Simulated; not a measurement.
# Ga2Mo5, PBE with spin-orbit coupling: a self-consistent calculation at fixed positions

Program: an electronic-structure code (development build), plane waves with its own PAW datasets. The cell is a crystal's, with a point defect. It was generated, and needn't be a real material.

## Input

Lengths are in Å, energies in eV and positions fractional. Keys for the starting density, mixing and convergence are left out.

```yaml
crystal:
  lattice:
    - [5.022304, 0.016322, -0.011508]
    - [0.016322, 4.989674, 0.015195]
    - [-0.011508, 0.015195, 4.966986]
  atoms:
    - { symbol: Ga, position: [0.004974, 0.994746, 0.008652] }
    - { symbol: Ga, position: [0.494884, 0.513616, 0.50426] }
    - { symbol: Mo, position: [0.522114, 0.757653, 0.994268], spin: 2, spin_axis: [-0.00232, 0.00306, 0.99999] }
    - { symbol: Mo, position: [0.751244, 0.011426, 0.496586], spin: 2, spin_axis: [-0.00232, 0.00306, 0.99999] }
    - { symbol: Mo, position: [0.492062, 0.251796, 0.00114], spin: 2, spin_axis: [-0.00232, 0.00306, 0.99999] }
    - { symbol: Mo, position: [0.992952, 0.496938, 0.735655], spin: 2, spin_axis: [-0.00232, 0.00306, 0.99999] }
    - { symbol: Mo, position: [0.997183, 0.511688, 0.253917], spin: 2, spin_axis: [-0.00232, 0.00306, 0.99999] }
kpoints:
  mp_grid: { grid: [4, 4, 4], shift: [0.5, 0.0, 0.0] }
magnetization:
  noncollinear: true
  spin_orbit: true
scf:
  occupations: { method: fermi_dirac }
hamiltonian:
  pseudopotentials: { kind: paw_fr }
  xc: pbe
basis:
  ecutwfc: 420
```

## Result

- Free energy: -32350.1527 eV per cell, -4621.4504 eV per atom (its zero depends on the PAW datasets)
- Energy extrapolated to zero smearing: -32350.0561 eV per cell
- Valence electrons: 96
- k-points at the start of the run: 64
- Spin: spinor wavefunctions, with every site's spin moment under 0.01 μB

Electrons near each atom are the smooth valence density's integral over a sphere (radii in Å: Ga 1.40, Mo 1.40). The spheres may overlap, only waves up to 11 Å⁻¹ are summed, and the values aren't ionic charges.

| Atom | Electrons |
|---|---|
| Ga 1 | 12.35 |
| Ga 2 | 12.37 |
| Mo 3 | 12.75 |
| Mo 4 | 12.36 |
| Mo 5 | 12.69 |
| Mo 6 | 12.75 |
| Mo 7 | 12.76 |

Long-wave Fourier components of the smooth valence density, as its integral over the cell times exp(-iG·r), in electrons:

| h k l | d, Å | Re | Im |
|---|---|---|---|
| 1 0 0 | 5.022 | 0.20 | 12.0 |
| 0 1 0 | 4.989 | -10.6 | 1.12 |
| 0 0 1 | 4.967 | 9.75 | -0.27 |
| 1 1 0 | 3.551 | 0.43 | 8.46 |
| 1 0 -1 | 3.540 | 0.83 | -7.00 |
| 0 1 1 | 3.531 | 12.6 | -0.85 |
| 1 -1 0 | 3.528 | 2.53 | 8.30 |
| 1 0 1 | 3.523 | 0.65 | -9.18 |
| 0 1 -1 | 3.509 | 11.7 | 1.08 |
| 1 1 1 | 2.890 | 0.00 | -6.87 |
| 1 1 -1 | 2.887 | -2.76 | -6.32 |
| 1 -1 -1 | 2.887 | 3.22 | -8.63 |
| 1 -1 1 | 2.866 | 1.78 | -8.99 |
| 2 0 0 | 2.511 | 34.5 | -0.20 |

This state isn't known to be the ground state.
